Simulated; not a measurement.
# IYBi2O4, LDA with spin-orbit coupling: a self-consistent calculation at fixed positions

Program: an electronic-structure code (development build), plane waves with its own PAW datasets. The cell is a known structure type with other elements put in, then strained and with its atoms displaced. It was generated, and needn't be a real material.

## Input

Lengths are in Å, energies in eV and positions fractional. Keys for the starting density, mixing and convergence are left out.

```yaml
crystal:
  lattice:
    - [3.952359, -0.000961, 0.001787]
    - [-0.000961, 3.954142, 0.000718]
    - [0.004404, 0.001768, 9.743435]
  atoms:
    - { symbol: I, position: [0.983408, 0.997667, 0.505645] }
    - { symbol: "Y", position: [0.999789, 0.999613, 0.998305] }
    - { symbol: Bi, position: [0.489256, 0.496486, 0.739965] }
    - { symbol: Bi, position: [0.489755, 0.505335, 0.257302] }
    - { symbol: O, position: [0.499918, 0.011428, 0.861603] }
    - { symbol: O, position: [0.999761, 0.492871, 0.860221] }
    - { symbol: O, position: [0.508969, 0.996713, 0.133812] }
    - { symbol: O, position: [0.011837, 0.493073, 0.140859] }
kpoints:
  mp_grid: { grid: [5, 5, 2], shift: [0.5, 0.5, 0.5] }
magnetization:
  noncollinear: true
  spin_orbit: true
scf:
  occupations: { method: fermi_dirac }
hamiltonian:
  pseudopotentials: { kind: paw_fr }
  xc: lda
basis:
  ecutwfc: 420
```

## Result

- Free energy: -37582.3248 eV per cell, -4697.7906 eV per atom (its zero depends on the PAW datasets)
- Energy extrapolated to zero smearing: -37582.3248 eV per cell
- Valence electrons: 82
- k-points at the start of the run: 25
- Spin: spinor wavefunctions, with every site's spin moment under 0.01 μB

Electrons near each atom are the smooth valence density's integral over a sphere (radii in Å: I 1.40, Y 1.40, Bi 1.40, O 0.95). The spheres may overlap, only waves up to 11 Å⁻¹ are summed, and the values aren't ionic charges.

| Atom | Electrons |
|---|---|
| I 1 | 15.09 |
| Y 2 | 8.90 |
| Bi 3 | 12.70 |
| Bi 4 | 12.71 |
| O 5 | 5.62 |
| O 6 | 5.62 |
| O 7 | 5.61 |
| O 8 | 5.62 |

Long-wave Fourier components of the smooth valence density, as the integral over the cell of the density times exp(-iG·r), in electrons:

| h k l | d, Å | Re | Im |
|---|---|---|---|
| 0 0 1 | 9.743 | 7.64 | 0.76 |
| 0 0 2 | 4.872 | -4.44 | -1.21 |
| 0 1 0 | 3.954 | -0.60 | -0.41 |
| 1 0 0 | 3.952 | -0.64 | -0.08 |
| 0 1 1 | 3.664 | -3.16 | -0.01 |
| 1 0 1 | 3.664 | -4.46 | -0.82 |
| 0 1 -1 | 3.663 | -4.88 | -1.21 |
| 1 0 -1 | 3.661 | -4.28 | -1.58 |
| 0 0 3 | 3.248 | -18.4 | 1.15 |
| 0 1 2 | 3.071 | 32.5 | -0.21 |
| 1 0 2 | 3.071 | 31.1 | 1.85 |
| 0 1 -2 | 3.070 | 31.7 | 0.59 |
| 1 0 -2 | 3.068 | 31.1 | 2.42 |
| 1 -1 0 | 2.796 | 11.7 | 2.60 |

This state isn't known to be the ground state.
